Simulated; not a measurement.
# Sr2Ti2O6, PBE: a self-consistent calculation at fixed positions

Program: an electronic-structure code (development build), plane waves with its own PAW datasets. The cell is a known structure type with other elements put in, at an estimated volume. It was generated, and needn't be a real material.

## Input

Lengths are in Å, energies in eV and positions fractional. Keys for the starting density, mixing and convergence are left out.

```yaml
crystal:
  lattice:
    - [-3.849128, -2.739152, 2.746392]
    - [-3.849128, 2.739152, -2.746392]
    - [0.0, 2.739152, 2.746392]
  atoms:
    - { symbol: Sr, position: [0.0, 0.0, 0.0] }
    - { symbol: Sr, position: [0.5, 0.5, 0.0] }
    - { symbol: Ti, position: [0.00845, 0.49155, 0.5169] }
    - { symbol: Ti, position: [0.50845, 0.99155, 0.5169] }
    - { symbol: O, position: [0.2005, 0.7995, 0.401] }
    - { symbol: O, position: [0.7005, 0.2995, 0.401] }
    - { symbol: O, position: [0.2463, 0.2537, 0.5046] }
    - { symbol: O, position: [0.7463, 0.7537, 0.5046] }
    - { symbol: O, position: [0.0023, 0.4977, 0.9926] }
    - { symbol: O, position: [0.5023, 0.9977, 0.9926] }
kpoints:
  mp_grid: { grid: [4, 4, 5], shift: [0.5, 0.5, 0.5] }
magnetization:
  spin_polarized: false
scf:
  occupations: { method: gaussian, width: 0.0138 }
hamiltonian:
  pseudopotentials: { kind: paw }
  xc: pbe
basis:
  ecutwfc: 420
```

## Result

- Free energy: -15507.2143 eV per cell, -1550.7214 eV per atom (its zero depends on the PAW datasets)
- Energy extrapolated to zero smearing: -15507.2143 eV per cell
- Valence electrons: 80
- k-points at the start of the run: 26
- Spin: not polarised

Electrons near each atom are the smooth valence density's integral over a sphere (radii in Å: Sr 1.40, Ti 1.40, O 0.95). The spheres may overlap, only waves up to 11 Å⁻¹ are summed, and the values aren't ionic charges.

| Atom | Electrons |
|---|---|
| Sr 1 | 8.20 |
| Sr 2 | 8.20 |
| Ti 3 | 12.12 |
| Ti 4 | 12.12 |
| O 5 | 5.74 |
| O 6 | 5.74 |
| O 7 | 5.76 |
| O 8 | 5.76 |
| O 9 | 5.76 |
| O 10 | 5.76 |

Long-wave Fourier components of the smooth valence density, as its integral over the cell times exp(-iG·r), in electrons:

| h k l | d, Å | Re | Im |
|---|---|---|---|
| 0 0 1 | 3.879 | -13.2 | -3.40 |
| 1 -1 0 | 3.879 | -13.2 | -3.40 |
| 1 1 0 | 3.849 | -15.1 | 0.00 |
| 1 -1 1 | 2.746 | 7.09 | 4.95 |
| 1 -1 -1 | 2.739 | 13.2 | 0.00 |
| 0 2 0 | 2.732 | 14.6 | 7.08 |
| 1 1 1 | 2.732 | 14.6 | -7.08 |
| 1 1 -1 | 2.732 | 14.6 | 7.08 |
| 2 0 0 | 2.732 | 14.6 | -7.08 |
| 0 2 -1 | 2.236 | 11.5 | -9.35 |
| 2 0 1 | 2.236 | 11.5 | 9.35 |
| 0 2 1 | 2.232 | 16.0 | 0.00 |
| 2 0 -1 | 2.232 | 16.0 | 0.00 |
| 0 0 2 | 1.939 | 26.7 | 3.88 |

This state isn't known to be the ground state.
